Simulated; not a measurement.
# S4CrInMn, LDA: a self-consistent calculation at fixed positions

Program: an electronic-structure code (development build), plane waves with its own PAW datasets. The cell is a known structure type with other elements put in, at an estimated volume. It was generated, and needn't be a real material.

## Input

Lengths are in Å, energies in eV and positions fractional. Keys for the starting density, mixing and convergence are left out.

```yaml
crystal:
  lattice:
    - [3.71545534, 0.0, 0.0]
    - [-1.85772767, 3.21767936, 0.0]
    - [0.0, 0.0, 12.07641717]
  atoms:
    - { symbol: S, position: [0.0, 0.0, 0.342] }
    - { symbol: S, position: [0.3333, 0.6667, 0.102] }
    - { symbol: Cr, position: [0.3333, 0.6667, 0.286] }
    - { symbol: In, position: [0.3333, 0.6667, 0.804] }
    - { symbol: Mn, position: [0.0, 0.0, 0.537] }
    - { symbol: S, position: [0.6667, 0.3333, 0.923] }
    - { symbol: S, position: [0.3333, 0.6667, 0.611] }
kpoints:
  mp_grid: { grid: [6, 6, 2], shift: [0.0, 0.0, 0.0] }
magnetization:
  spin_polarized: false
scf:
  occupations: { method: fermi_dirac, width: 0.0675 }
  lower_state_search: "off"
hamiltonian:
  pseudopotentials: { kind: paw }
  xc: lda
basis:
  ecutwfc: 420
```

## Result

- Free energy: -16099.6801 eV per cell, -2299.9543 eV per atom (its zero depends on the PAW datasets)
- Energy extrapolated to zero smearing: -16099.6224 eV per cell
- Valence electrons: 66
- k-points at the start of the run: 26
- Spin: not polarised

Electrons near each atom are the smooth valence density's integral over a sphere (radii in Å: S 1.32, Cr 1.40, In 1.40, Mn 1.40). The spheres may overlap, only waves up to 11 Å⁻¹ are summed, and the values aren't ionic charges.

| Atom | Electrons |
|---|---|
| S 1 | 5.59 |
| S 2 | 5.05 |
| Cr 3 | 13.68 |
| In 4 | 11.60 |
| Mn 5 | 14.55 |
| S 6 | 5.18 |
| S 7 | 5.51 |

Long-wave Fourier components of the smooth valence density, as its integral over the cell times exp(-iG·r), in electrons:

| h k l | d, Å | Re | Im |
|---|---|---|---|
| 0 0 1 | 12.076 | -10.9 | -0.04 |
| 0 0 2 | 6.038 | -4.62 | 5.22 |
| 0 0 3 | 4.026 | -5.61 | 14.3 |
| 0 1 0 | 3.218 | 0.55 | 17.8 |
| 1 0 0 | 3.218 | 0.55 | -17.8 |
| 1 -1 0 | 3.218 | 0.53 | 17.8 |
| 0 1 1 | 3.109 | -10.5 | -1.24 |
| 0 1 -1 | 3.109 | -16.0 | -2.06 |
| 1 0 1 | 3.109 | -16.0 | 2.06 |
| 1 0 -1 | 3.109 | -10.5 | 1.24 |
| 1 -1 1 | 3.109 | -10.5 | -1.24 |
| 1 -1 -1 | 3.109 | -16.0 | -2.06 |
| 0 0 4 | 3.019 | 6.03 | -24.9 |
| 0 1 2 | 2.840 | 12.0 | -17.4 |

This state isn't known to be the ground state.
